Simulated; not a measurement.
# Mn2Co2O6, r2SCAN: a self-consistent calculation at fixed positions

Program: an electronic-structure code (development build), plane waves with its own PAW datasets. The cell is a known structure type with other elements put in, at an estimated volume. It was generated, and needn't be a real material.

## Input

Lengths are in Å, energies in eV and positions fractional. Keys for the starting density, mixing and convergence are left out.

```yaml
crystal:
  lattice:
    - [2.5433394, 4.40518832, 0.0]
    - [-2.5433394, 4.40518832, 0.0]
    - [0.0, -2.93679221, 4.71252654]
  atoms:
    - { symbol: Mn, position: [0.36002, 0.36002, 0.08006] }
    - { symbol: Mn, position: [0.63998, 0.63998, 0.91994] }
    - { symbol: Co, position: [0.14758, 0.14758, 0.44274] }
    - { symbol: Co, position: [0.85242, 0.85242, 0.55726] }
    - { symbol: O, position: [0.56283, 0.95603, 0.73179] }
    - { symbol: O, position: [0.21293, 0.56283, 0.73179] }
    - { symbol: O, position: [0.95603, 0.21293, 0.73179] }
    - { symbol: O, position: [0.43717, 0.04397, 0.26821] }
    - { symbol: O, position: [0.78707, 0.43717, 0.26821] }
    - { symbol: O, position: [0.04397, 0.78707, 0.26821] }
kpoints:
  mp_grid: { grid: [4, 4, 4], shift: [0.0, 0.0, 0.5] }
magnetization:
  spin_polarized: false
scf:
  occupations: { method: cold, width: 0.1488 }
  lower_state_search: "off"
hamiltonian:
  pseudopotentials: { kind: paw }
  xc: r2scan
basis:
  ecutwfc: 500
```

## Result

- Free energy: -21476.1895 eV per cell, -2147.6189 eV per atom (its zero depends on the PAW datasets)
- Energy extrapolated to zero smearing: -21476.1757 eV per cell
- Valence electrons: 100
- k-points at the start of the run: 12
- Spin: not polarised

Electrons near each atom are the smooth valence density's integral over a sphere (radii in Å: Mn 1.40, Co 1.39, O 0.95). The spheres may overlap, only waves up to 11 Å⁻¹ are summed, and the values aren't ionic charges.

| Atom | Electrons |
|---|---|
| Mn 1 | 14.24 |
| Mn 2 | 14.24 |
| Co 3 | 17.52 |
| Co 4 | 17.52 |
| O 5 | 5.64 |
| O 6 | 5.64 |
| O 7 | 5.64 |
| O 8 | 5.64 |
| O 9 | 5.64 |
| O 10 | 5.64 |

Long-wave Fourier components of the smooth valence density, as its integral over the cell times exp(-iG·r), in electrons:

| h k l | d, Å | Re | Im |
|---|---|---|---|
| 0 0 1 | 4.713 | -9.16 | 0.00 |
| 0 1 0 | 4.206 | 4.49 | 0.00 |
| 1 0 0 | 4.206 | 4.49 | 0.00 |
| 1 1 -1 | 4.206 | 4.49 | 0.00 |
| 1 1 0 | 3.739 | -15.3 | 0.00 |
| 1 0 -1 | 3.739 | -15.3 | 0.00 |
| 0 1 -1 | 3.739 | -15.3 | 0.00 |
| 0 1 1 | 2.757 | -35.7 | 0.00 |
| 1 0 1 | 2.757 | -35.7 | 0.00 |
| 1 1 -2 | 2.757 | -35.7 | 0.00 |
| 2 1 -1 | 2.543 | 30.1 | 0.00 |
| 1 2 -1 | 2.543 | 30.1 | 0.00 |
| 1 -1 0 | 2.543 | 30.1 | 0.00 |
| 0 1 -2 | 2.380 | 2.37 | 0.00 |

This state isn't known to be the ground state.
